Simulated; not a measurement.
# As3Y2, r2SCANh: a self-consistent calculation at fixed positions

Program: an electronic-structure code (development build), plane waves with its own PAW datasets. The cell is a known structure type with other elements put in, at an estimated volume. It was generated, and needn't be a real material.

## Input

Lengths are in Å, energies in eV and positions fractional. Keys for the starting density, mixing and convergence are left out.

```yaml
crystal:
  lattice:
    - [2.254471, 3.904856, 0.0]
    - [-2.254471, 3.904856, 0.0]
    - [0.0, 0.0, 6.952377]
  atoms:
    - { symbol: As, position: [0.0, 0.0, 0.0] }
    - { symbol: As, position: [0.3333, 0.3334, 0.6488] }
    - { symbol: As, position: [0.6667, 0.6666, 0.3512] }
    - { symbol: "Y", position: [0.3333, 0.3334, 0.2422] }
    - { symbol: "Y", position: [0.6667, 0.6666, 0.7578] }
kpoints:
  mp_grid: { grid: [3, 3, 2], shift: [0, 0, 0] }
magnetization:
  spin_polarized: false
scf:
  occupations: { method: fermi_dirac }
hamiltonian:
  pseudopotentials: { kind: paw }
  xc: r2scanh
basis:
  ecutwfc: 500
```

## Result

The hybrid ran on the mesh above. Its free energy and density were then corrected to a 5×5×3 mesh, by adding the change that an r2SCAN run showed between the two meshes.

- Free energy: -22315.6996 eV per cell, -4463.1399 eV per atom (its zero depends on the PAW datasets)
- Valence electrons: 67
- k-points at the start of the run: 8
- Spin: not polarised

Electrons near each atom are the smooth valence density's integral over a sphere (radii in Å: As 1.40, Y 1.40). The spheres may overlap, only waves up to 11 Å⁻¹ are summed, and the values aren't ionic charges.

| Atom | Electrons |
|---|---|
| As 1 | 13.97 |
| As 2 | 14.22 |
| As 3 | 14.22 |
| Y 4 | 8.93 |
| Y 5 | 8.93 |

Long-wave Fourier components of the smooth valence density, as its integral over the cell times exp(-iG·r), in electrons:

| h k l | d, Å | Re | Im |
|---|---|---|---|
| 0 0 1 | 6.952 | -1.74 | 0.00 |
| 0 1 0 | 3.905 | -6.74 | 0.00 |
| 1 0 0 | 3.905 | -6.71 | 0.00 |
| 1 1 0 | 3.905 | -6.71 | 0.00 |
| 0 0 2 | 3.476 | -7.67 | 0.00 |
| 0 1 1 | 3.405 | 22.1 | 0.00 |
| 0 1 -1 | 3.405 | 12.1 | 0.00 |
| 1 0 1 | 3.405 | 22.0 | 0.00 |
| 1 0 -1 | 3.405 | 12.1 | 0.00 |
| 1 1 1 | 3.405 | 12.1 | 0.00 |
| 1 1 -1 | 3.405 | 22.0 | 0.00 |
| 0 1 2 | 2.596 | 0.40 | 0.00 |
| 0 1 -2 | 2.596 | 31.9 | 0.00 |
| 1 0 2 | 2.596 | 0.39 | 0.00 |

This state isn't known to be the ground state.
